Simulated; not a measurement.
# Mo2P2O10, r2SCAN: a self-consistent calculation at fixed positions

Program: an electronic-structure code (development build), plane waves with its own PAW datasets. The cell is strained, with displaced atoms. It was generated, and needn't be a real material.

## Input

Lengths are in Å, energies in eV and positions fractional. Keys for the starting density, mixing and convergence are left out.

```yaml
crystal:
  lattice:
    - [3.808259, 3.883165, -0.134714]
    - [3.688669, -3.7604, -0.077045]
    - [3.686766, 0.108649, -6.374525]
  atoms:
    - { symbol: Mo, position: [0.737589, 0.24553, 0.517223] }
    - { symbol: Mo, position: [0.251097, 0.720569, 0.991699] }
    - { symbol: P, position: [0.853034, 0.620017, 0.768579] }
    - { symbol: P, position: [0.651684, 0.845876, 0.27588] }
    - { symbol: O, position: [0.073683, 0.415713, 0.275282] }
    - { symbol: O, position: [0.426176, 0.047313, 0.774079] }
    - { symbol: O, position: [0.899942, 0.864249, 0.609925] }
    - { symbol: O, position: [0.885845, 0.913178, 0.083599] }
    - { symbol: O, position: [0.101952, 0.56161, 0.853996] }
    - { symbol: O, position: [0.544006, 0.097777, 0.357878] }
    - { symbol: O, position: [0.772838, 0.354477, 0.740979] }
    - { symbol: O, position: [0.37753, 0.830205, 0.215496] }
    - { symbol: O, position: [0.540181, 0.526681, 0.954936] }
    - { symbol: O, position: [0.526483, 0.556682, 0.437818] }
kpoints:
  mp_grid: { grid: [4, 4, 3], shift: [0.5, 0.5, 0.5] }
magnetization:
  spin_polarized: false
scf:
  occupations: { method: fermi_dirac, width: 0.0663 }
  lower_state_search: "off"
hamiltonian:
  pseudopotentials: { kind: paw }
  xc: r2scan
basis:
  ecutwfc: 500
```

## Result

- Free energy: -17137.1159 eV per cell, -1224.0797 eV per atom (its zero depends on the PAW datasets)
- Energy extrapolated to zero smearing: -17137.0673 eV per cell
- Valence electrons: 98
- k-points at the start of the run: 24
- Spin: not polarised

Electrons near each atom are the smooth valence density's integral over a sphere (radii in Å: Mo 1.40, P 1.39, O 0.95). The spheres may overlap, only waves up to 11 Å⁻¹ are summed, and the values aren't ionic charges.

| Atom | Electrons |
|---|---|
| Mo 1 | 12.95 |
| Mo 2 | 13.34 |
| P 3 | 9.59 |
| P 4 | 9.23 |
| O 5 | 5.70 |
| O 6 | 5.82 |
| O 7 | 6.14 |
| O 8 | 6.02 |
| O 9 | 5.82 |
| O 10 | 5.72 |
| O 11 | 5.92 |
| O 12 | 5.71 |
| O 13 | 5.86 |
| O 14 | 5.92 |

Long-wave Fourier components of the smooth valence density, as its integral over the cell times exp(-iG·r), in electrons:

| h k l | d, Å | Re | Im |
|---|---|---|---|
| 0 0 1 | 6.267 | 1.33 | 2.12 |
| 1 0 1 | 5.032 | -1.43 | -16.8 |
| 1 0 0 | 4.947 | -7.10 | 8.78 |
| 0 1 1 | 4.861 | -1.35 | 16.5 |
| 0 1 0 | 4.851 | -5.00 | 8.98 |
| 1 -1 0 | 3.820 | -22.4 | 0.77 |
| 1 1 1 | 3.748 | -0.18 | 3.76 |
| 1 0 2 | 3.351 | 5.08 | -8.55 |
| 1 -1 1 | 3.283 | 13.4 | 0.73 |
| 0 1 2 | 3.278 | -0.50 | -8.63 |
| 1 0 -1 | 3.277 | 9.27 | -24.0 |
| 0 1 -1 | 3.269 | -7.54 | 23.5 |
| 1 1 2 | 3.243 | 33.8 | 1.89 |
| 1 -1 -1 | 3.241 | -13.3 | 5.03 |

This state isn't known to be the ground state.
